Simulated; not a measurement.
# CrCuO2, LDA: a self-consistent calculation at fixed positions

Program: an electronic-structure code (development build), plane waves with its own PAW datasets. The cell is a known structure type with other elements put in, at an estimated volume. It was generated, and needn't be a real material.

## Input

Lengths are in Å, energies in eV and positions fractional. Keys for the starting density, mixing and convergence are left out.

```yaml
crystal:
  lattice:
    - [3.05182469, 0.0, 0.0]
    - [-1.52591184, 2.64295961, 0.0]
    - [0.0, -1.76196974, 5.67854752]
  atoms:
    - { symbol: Cr, position: [0.5, 0.0, 0.5], spin: 3, spin_axis: [1.0, 0.0, 0.0] }
    - { symbol: Cu, position: [0.0, 0.0, 0.0], spin: 1, spin_axis: [1.0, 0.0, 0.0] }
    - { symbol: O, position: [0.111, 0.222, 0.333] }
    - { symbol: O, position: [0.889, 0.778, 0.667] }
kpoints:
  mp_grid: { grid: [7, 7, 3], shift: [0.0, 0.5, 0.5] }
magnetization:
  noncollinear: true
  spin_orbit: false
  spin_spiral: { q: [0.142857, 0.0, 0.0] }
scf:
  occupations: { method: gaussian, width: 0.028 }
hamiltonian:
  pseudopotentials: { kind: paw }
  xc: lda
basis:
  ecutwfc: 420
```

## Result

- Free energy: -10989.4959 eV per cell, -2747.3740 eV per atom (its zero depends on the PAW datasets)
- Energy extrapolated to zero smearing: -10989.4959 eV per cell
- Valence electrons: 45
- k-points at the start of the run: 74
- Spin: spinor wavefunctions

Electrons near each atom are the smooth valence density's integral over a sphere (radii in Å: Cr 1.40, Cu 1.40, O 0.95). The spheres may overlap, only waves up to 11 Å⁻¹ are summed, and the values aren't ionic charges. The spin moments are the program's own, under a smooth weight round each atom that overlaps its neighbours', so an atom can show some of a neighbour's spin and they needn't add up to the total. Each is in the spiral's frame at its atom.

| Atom | Electrons | Spin moment (x, y, z), μB |
|---|---|---|
| Cr 1 | 14.04 | 2.58, 0.00, 0.00 |
| Cu 2 | 18.78 | 0.03, 0.00, 0.00 |
| O 3 | 5.71 | 0.32, 0.02, 0.00 |
| O 4 | 5.71 | 0.32, -0.02, 0.00 |

Long-wave Fourier components of the smooth valence density, as its integral over the cell times exp(-iG·r), in electrons:

| h k l | d, Å | Re | Im |
|---|---|---|---|
| 0 0 1 | 5.678 | -0.29 | 0.00 |
| 0 0 2 | 2.839 | 18.9 | 0.00 |
| 0 1 -1 | 2.612 | 11.2 | 0.00 |
| 1 0 0 | 2.612 | 11.2 | 0.00 |
| 1 -1 0 | 2.612 | 11.2 | 0.00 |
| 1 0 -1 | 2.524 | 22.9 | 0.00 |
| 0 1 0 | 2.524 | 22.9 | 0.00 |
| 1 -1 1 | 2.524 | 22.9 | 0.00 |
| 1 -1 -1 | 2.246 | 13.3 | 0.00 |
| 0 1 -2 | 2.246 | 13.3 | 0.00 |
| 1 0 1 | 2.246 | 13.3 | 0.00 |
| 0 1 1 | 2.088 | -1.11 | 0.00 |
| 1 -1 2 | 2.088 | -1.11 | 0.00 |
| 1 0 -2 | 2.088 | -1.11 | 0.00 |

This state isn't known to be the ground state.
